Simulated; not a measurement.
# Sc2Si2Sm2, PBE: a self-consistent calculation at fixed positions

Program: an electronic-structure code (development build), plane waves with its own PAW datasets. The cell matches entry 1536911 of the Crystallography Open Database, at 1.017 times its volume per atom.

## Input

Lengths are in Å, energies in eV and positions fractional. Keys for the starting density, mixing and convergence are left out.

```yaml
crystal:
  lattice:
    - [0.0, 4.279194, 0.0]
    - [4.279194, 0.0, 0.0]
    - [2.139597, 2.139597, -7.824238]
  atoms:
    - { symbol: Sc, position: [0.5, 0.0, 0.0] }
    - { symbol: Sc, position: [0.0, 0.5, 0.0] }
    - { symbol: Si, position: [0.12, 0.12, 0.76] }
    - { symbol: Si, position: [0.88, 0.88, 0.24] }
    - { symbol: Sm, position: [0.3249, 0.3249, 0.3502] }
    - { symbol: Sm, position: [0.6751, 0.6751, 0.6498] }
kpoints:
  mp_grid: { grid: [4, 4, 3], shift: [0.5, 0.5, 0.5] }
magnetization:
  spin_polarized: false
scf:
  occupations: { method: fermi_dirac }
  lower_state_search: "off"
hamiltonian:
  pseudopotentials: { kind: paw }
  xc: pbe
basis:
  ecutwfc: 420
```

## Result

- Free energy: -22026.9173 eV per cell, -3671.1529 eV per atom (its zero depends on the PAW datasets)
- Energy extrapolated to zero smearing: -22026.0561 eV per cell
- Valence electrons: 62
- k-points at the start of the run: 16
- Spin: not polarised

Electrons near each atom are the smooth valence density's integral over a sphere (radii in Å: Sc 1.40, Si 1.40, Sm 1.40). The spheres may overlap, only waves up to 11 Å⁻¹ are summed, and the values aren't ionic charges.

| Atom | Electrons |
|---|---|
| Sc 1 | 9.61 |
| Sc 2 | 9.61 |
| Si 3 | 3.33 |
| Si 4 | 3.33 |
| Sm 5 | 13.67 |
| Sm 6 | 13.67 |

Long-wave Fourier components of the smooth valence density, as its integral over the cell times exp(-iG·r), in electrons:

| h k l | d, Å | Re | Im |
|---|---|---|---|
| 0 0 1 | 7.824 | 3.51 | 0.00 |
| 0 1 0 | 4.128 | -7.02 | 0.00 |
| 0 1 1 | 4.128 | -7.02 | 0.00 |
| 1 0 0 | 4.128 | -7.02 | 0.00 |
| 1 0 1 | 4.128 | -7.02 | 0.00 |
| 0 0 2 | 3.912 | 4.68 | 0.00 |
| 0 1 2 | 3.308 | 16.8 | 0.00 |
| 0 1 -1 | 3.308 | 16.8 | 0.00 |
| 1 0 2 | 3.308 | 16.8 | 0.00 |
| 1 0 -1 | 3.308 | 16.8 | 0.00 |
| 1 1 1 | 3.026 | 7.07 | 0.00 |
| 1 -1 0 | 3.026 | 7.07 | 0.00 |
| 1 1 0 | 2.822 | -21.4 | 0.00 |
| 1 1 2 | 2.822 | -21.4 | 0.00 |

This state isn't known to be the ground state.
